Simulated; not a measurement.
# I2Zn2Na4C8, PBE: a self-consistent calculation at fixed positions

Program: an electronic-structure code (development build), plane waves with its own PAW datasets. The cell is a known structure type with other elements put in, then strained and with its atoms displaced. It was generated, and needn't be a real material.

## Input

Lengths are in Å, energies in eV and positions fractional. Keys for the starting density, mixing and convergence are left out.

```yaml
crystal:
  lattice:
    - [8.025692, -0.098317, -0.071767]
    - [-0.076717, 6.02195, -0.082024]
    - [-0.046563, -0.078376, 5.810181]
  atoms:
    - { symbol: I, position: [0.254307, 0.685861, 0.977177] }
    - { symbol: I, position: [0.750539, 0.313255, 0.495764] }
    - { symbol: Zn, position: [0.009609, 0.203037, 0.99353] }
    - { symbol: Zn, position: [0.488472, 0.819304, 0.491792] }
    - { symbol: Na, position: [0.25242, 0.355687, 0.485723] }
    - { symbol: Na, position: [0.737803, 0.684943, 0.982094] }
    - { symbol: Na, position: [0.994431, 0.815631, 0.501957] }
    - { symbol: Na, position: [0.499497, 0.175225, 0.007146] }
    - { symbol: C, position: [0.21859, 0.411821, 0.927367] }
    - { symbol: C, position: [0.732916, 0.598644, 0.38591] }
    - { symbol: C, position: [0.295284, 0.702234, 0.325971] }
    - { symbol: C, position: [0.797141, 0.285358, 0.827257] }
    - { symbol: C, position: [0.038006, 0.819122, 0.933229] }
    - { symbol: C, position: [0.554183, 0.142488, 0.396877] }
    - { symbol: C, position: [0.480866, 0.789375, 0.883134] }
    - { symbol: C, position: [0.956046, 0.217673, 0.357295] }
kpoints:
  mp_grid: { grid: [3, 3, 3], shift: [0.0, 0.0, 0.5] }
magnetization:
  spin_polarized: false
scf:
  occupations: { method: fermi_dirac, width: 0.0119 }
  lower_state_search: "off"
hamiltonian:
  pseudopotentials: { kind: paw }
  xc: pbe
basis:
  ecutwfc: 420
```

## Result

- Free energy: -29580.1399 eV per cell, -1848.7587 eV per atom (its zero depends on the PAW datasets)
- Energy extrapolated to zero smearing: -29580.1374 eV per cell
- Valence electrons: 126
- k-points at the start of the run: 14
- Spin: not polarised

Electrons near each atom are the smooth valence density's integral over a sphere (radii in Å: I 1.40, Zn 1.40, Na 1.40, C 1.06). The spheres may overlap, only waves up to 11 Å⁻¹ are summed, and the values aren't ionic charges.

| Atom | Electrons |
|---|---|
| I 1 | 16.24 |
| I 2 | 16.08 |
| Zn 3 | 11.41 |
| Zn 4 | 11.48 |
| Na 5 | 8.34 |
| Na 6 | 8.43 |
| Na 7 | 8.31 |
| Na 8 | 8.38 |
| C 9 | 4.08 |
| C 10 | 3.67 |
| C 11 | 3.61 |
| C 12 | 3.61 |
| C 13 | 3.58 |
| C 14 | 3.67 |
| C 15 | 3.57 |
| C 16 | 3.61 |

Long-wave Fourier components of the smooth valence density, as its integral over the cell times exp(-iG·r), in electrons:

| h k l | d, Å | Re | Im |
|---|---|---|---|
| 1 0 0 | 8.023 | -0.76 | -0.23 |
| 0 1 0 | 6.019 | -7.38 | 1.24 |
| 0 0 1 | 5.808 | 1.30 | -0.44 |
| 1 -1 0 | 4.874 | -18.7 | 11.3 |
| 1 1 0 | 4.757 | 13.9 | -6.81 |
| 1 0 -1 | 4.744 | 5.98 | -17.9 |
| 1 0 1 | 4.666 | 7.24 | -13.8 |
| 0 1 -1 | 4.238 | 2.65 | 7.49 |
| 0 1 1 | 4.123 | -2.38 | 6.06 |
| 2 0 0 | 4.011 | -5.31 | 1.08 |
| 1 -1 1 | 3.755 | 2.73 | 5.06 |
| 1 1 -1 | 3.739 | -0.45 | 1.46 |
| 1 -1 -1 | 3.712 | 4.82 | 5.88 |
| 1 1 1 | 3.624 | -1.27 | 3.74 |

This state isn't known to be the ground state.
